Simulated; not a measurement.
# Mn2F4, Hartree-Fock: a self-consistent calculation at fixed positions

Program: an electronic-structure code (development build), plane waves with its own PAW datasets. The cell is a known structure type with other elements put in, then strained and with its atoms displaced. It was generated, and needn't be a real material.

## Input

Lengths are in Å, energies in eV and positions fractional. Keys for the starting density, mixing and convergence are left out.

```yaml
crystal:
  lattice:
    - [4.461134, -0.017228, -0.007134]
    - [-0.017228, 4.477058, -0.000597]
    - [-0.00471, -0.000394, 2.942682]
  atoms:
    - { symbol: Mn, position: [0.998796, 0.040554, 0.976489], spin: 4.5 }
    - { symbol: Mn, position: [0.4772, 0.515898, 0.461095], spin: -4.5 }
    - { symbol: F, position: [0.303296, 0.282373, 0.058308] }
    - { symbol: F, position: [0.217541, 0.816507, 0.470063] }
    - { symbol: F, position: [0.693203, 0.688416, 0.004345] }
    - { symbol: F, position: [0.769346, 0.178378, 0.567247] }
kpoints:
  mp_grid: { grid: [4, 4, 6], shift: [0, 0, 0] }
magnetization:
  spin_polarized: true
scf:
  occupations: { method: fermi_dirac }
hamiltonian:
  pseudopotentials: { kind: paw }
  xc: hf
basis:
  ecutwfc: 420
```

## Result

- Free energy: -10943.9640 eV per cell, -1823.9940 eV per atom (its zero depends on the PAW datasets)
- Energy extrapolated to zero smearing: -10943.9640 eV per cell
- Valence electrons: 58
- k-points at the start of the run: 52
- Spin: collinear
- Total spin moment of the cell: about 0.0 μB

Electrons near each atom are the smooth valence density's integral over a sphere (radii in Å: Mn 1.40, F 0.96). The spheres may overlap, only waves up to 11 Å⁻¹ are summed, and the values aren't ionic charges. The spin moments are the program's own, from other spheres that don't overlap.

| Atom | Electrons | Spin moment, μB |
|---|---|---|
| Mn 1 | 15.76 | 3.85 |
| Mn 2 | 15.79 | -3.95 |
| F 3 | 7.09 | -0.02 |
| F 4 | 7.00 | 0.00 |
| F 5 | 6.98 | -0.05 |
| F 6 | 7.04 | 0.05 |

Long-wave Fourier components of the smooth valence density, as its integral over the cell times exp(-iG·r), in electrons:

| h k l | d, Å | Re | Im |
|---|---|---|---|
| 0 1 0 | 4.477 | 1.36 | -2.09 |
| 1 0 0 | 4.461 | -2.18 | -1.59 |
| 1 -1 0 | 3.172 | 22.6 | 4.17 |
| 1 1 0 | 3.148 | 22.9 | -2.46 |
| 0 0 1 | 2.943 | 0.40 | -1.88 |
| 1 0 -1 | 2.460 | 18.0 | -2.35 |
| 0 1 -1 | 2.459 | 9.32 | -7.95 |
| 0 1 1 | 2.459 | 12.6 | 0.92 |
| 1 0 1 | 2.453 | 8.33 | 6.11 |
| 0 2 0 | 2.239 | 2.49 | -7.46 |
| 2 0 0 | 2.231 | 1.10 | 1.70 |
| 1 -1 -1 | 2.160 | 17.1 | 3.20 |
| 1 -1 1 | 2.155 | 14.1 | -3.46 |
| 1 1 -1 | 2.152 | -15.3 | -5.18 |

This state isn't known to be the ground state.
